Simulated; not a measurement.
# Zr4Cu2S8, PBE: a self-consistent calculation at fixed positions

Program: an electronic-structure code (development build), plane waves with its own PAW datasets. The cell matches entry 1539372 of the Crystallography Open Database, at 1.035 times its volume per atom.

## Input

Lengths are in Å, energies in eV and positions fractional. Keys for the starting density, mixing and convergence are left out.

```yaml
crystal:
  lattice:
    - [0.0, 5.248265, 5.248265]
    - [5.248265, 0.0, 5.248265]
    - [5.248265, 5.248265, 0.0]
  atoms:
    - { symbol: Zr, position: [0.625, 0.625, 0.625] }
    - { symbol: Zr, position: [0.125, 0.625, 0.625] }
    - { symbol: Zr, position: [0.625, 0.625, 0.125] }
    - { symbol: Zr, position: [0.625, 0.125, 0.625] }
    - { symbol: Cu, position: [0.0, 0.0, 0.0] }
    - { symbol: Cu, position: [0.25, 0.25, 0.25] }
    - { symbol: S, position: [0.375, 0.375, 0.375] }
    - { symbol: S, position: [0.375, 0.875, 0.875] }
    - { symbol: S, position: [0.375, 0.375, 0.875] }
    - { symbol: S, position: [0.875, 0.375, 0.875] }
    - { symbol: S, position: [0.875, 0.375, 0.375] }
    - { symbol: S, position: [0.875, 0.875, 0.875] }
    - { symbol: S, position: [0.375, 0.875, 0.375] }
    - { symbol: S, position: [0.875, 0.875, 0.375] }
kpoints:
  mp_grid: { grid: [3, 3, 3], shift: [0.0, 0.0, 0.0] }
magnetization:
  spin_polarized: false
scf:
  occupations: { method: fermi_dirac, width: 0.0222 }
  lower_state_search: "off"
hamiltonian:
  pseudopotentials: { kind: paw }
  xc: pbe
total_charge: 1
basis:
  ecutwfc: 420
```

## Result

- Free energy: -37230.2707 eV per cell, -2659.3051 eV per atom (its zero depends on the PAW datasets)
- Energy extrapolated to zero smearing: -37230.2661 eV per cell
- Valence electrons: 133
- k-points at the start of the run: 4
- Spin: not polarised

Electrons near each atom are the smooth valence density's integral over a sphere (radii in Å: Zr 1.40, Cu 1.40, S 1.32). The spheres may overlap, only waves up to 11 Å⁻¹ are summed, and the values aren't ionic charges.

| Atom | Electrons |
|---|---|
| Zr 1 | 9.88 |
| Zr 2 | 9.88 |
| Zr 3 | 9.88 |
| Zr 4 | 9.88 |
| Cu 5 | 18.70 |
| Cu 6 | 18.70 |
| S 7 | 5.42 |
| S 8 | 5.42 |
| S 9 | 5.42 |
| S 10 | 5.42 |
| S 11 | 5.42 |
| S 12 | 5.42 |
| S 13 | 5.42 |
| S 14 | 5.42 |

Long-wave Fourier components of the smooth valence density, as its integral over the cell times exp(-iG·r), in electrons:

| h k l | d, Å | Re | Im |
|---|---|---|---|
| 0 1 0 | 6.060 | 3.92 | -3.92 |
| 1 0 0 | 6.060 | 3.92 | -3.92 |
| 0 0 1 | 6.060 | 3.92 | -3.92 |
| 1 1 1 | 6.060 | 3.92 | 3.92 |
| 1 -1 0 | 3.711 | 31.5 | 0.00 |
| 0 1 -1 | 3.711 | 31.5 | 0.00 |
| 1 0 -1 | 3.711 | 31.5 | 0.00 |
| 1 1 2 | 3.711 | 31.5 | 0.00 |
| 1 2 1 | 3.711 | 31.5 | 0.00 |
| 2 1 1 | 3.711 | 31.5 | 0.00 |
| 0 2 1 | 3.165 | 23.5 | 23.5 |
| 1 -1 1 | 3.165 | 23.5 | -23.5 |
| 1 -1 -1 | 3.165 | 23.5 | 23.5 |
| 2 0 1 | 3.165 | 23.5 | 23.5 |

This state isn't known to be the ground state.
